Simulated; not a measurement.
# Sn2S2Hg3, LDA: a self-consistent calculation at fixed positions

Program: an electronic-structure code (development build), plane waves with its own PAW datasets. The cell is a crystal's, with a point defect. It was generated, and needn't be a real material.

## Input

Lengths are in Å, energies in eV and positions fractional. Keys for the starting density, mixing and convergence are left out.

```yaml
crystal:
  lattice:
    - [6.183272, 0.0907, -0.026104]
    - [3.106951, 5.328976, 0.003234]
    - [3.032369, 1.796667, 4.74461]
  atoms:
    - { symbol: Sn, position: [0.514527, 0.511407, 0.480005] }
    - { symbol: S, position: [0.210479, 0.230696, 0.227226] }
    - { symbol: Hg, position: [0.748902, 0.791164, 0.779355] }
    - { symbol: Sn, position: [0.997555, 0.977568, 0.999603] }
    - { symbol: Hg, position: [0.004632, 0.508011, 0.484569] }
    - { symbol: S, position: [0.467677, 0.009621, 0.507345] }
    - { symbol: Hg, position: [0.49476, 0.508961, 0.007895] }
kpoints:
  mp_grid: { grid: [4, 4, 4], shift: [0.5, 0.0, 0.5] }
magnetization:
  spin_polarized: false
scf:
  occupations: { method: fermi_dirac, width: 0.0626 }
  lower_state_search: "off"
hamiltonian:
  pseudopotentials: { kind: paw }
  xc: lda
basis:
  ecutwfc: 420
```

## Result

- Free energy: -54061.3764 eV per cell, -7723.0538 eV per atom (its zero depends on the PAW datasets)
- Energy extrapolated to zero smearing: -54061.3582 eV per cell
- Valence electrons: 100
- k-points at the start of the run: 32
- Spin: not polarised

Electrons near each atom are the smooth valence density's integral over a sphere (radii in Å: Sn 1.40, S 1.32, Hg 1.40). The spheres may overlap, only waves up to 11 Å⁻¹ are summed, and the values aren't ionic charges.

| Atom | Electrons |
|---|---|
| Sn 1 | 12.10 |
| S 2 | 5.40 |
| Hg 3 | 19.01 |
| Sn 4 | 12.14 |
| Hg 5 | 18.98 |
| S 6 | 5.41 |
| Hg 7 | 18.98 |

Long-wave Fourier components of the smooth valence density, as its integral over the cell times exp(-iG·r), in electrons:

| h k l | d, Å | Re | Im |
|---|---|---|---|
| 1 1 1 | 5.007 | 28.2 | -9.55 |
| 1 0 0 | 4.990 | -3.26 | 11.6 |
| 0 1 0 | 4.952 | -23.9 | 15.5 |
| 0 0 1 | 4.752 | -0.48 | 8.30 |
| 1 1 0 | 4.324 | -2.33 | 2.71 |
| 0 1 1 | 4.247 | -1.25 | 10.4 |
| 1 0 1 | 4.219 | -25.5 | 1.61 |
| 2 1 1 | 3.091 | 27.3 | -3.48 |
| 1 2 1 | 3.083 | 5.41 | -2.75 |
| 1 -1 0 | 3.037 | 28.5 | 2.60 |
| 1 0 -1 | 2.979 | 8.39 | 2.18 |
| 0 1 -1 | 2.953 | 27.8 | -3.13 |
| 1 1 2 | 2.951 | 25.2 | -6.67 |
| 2 2 1 | 2.649 | 6.40 | 10.1 |

This state isn't known to be the ground state.
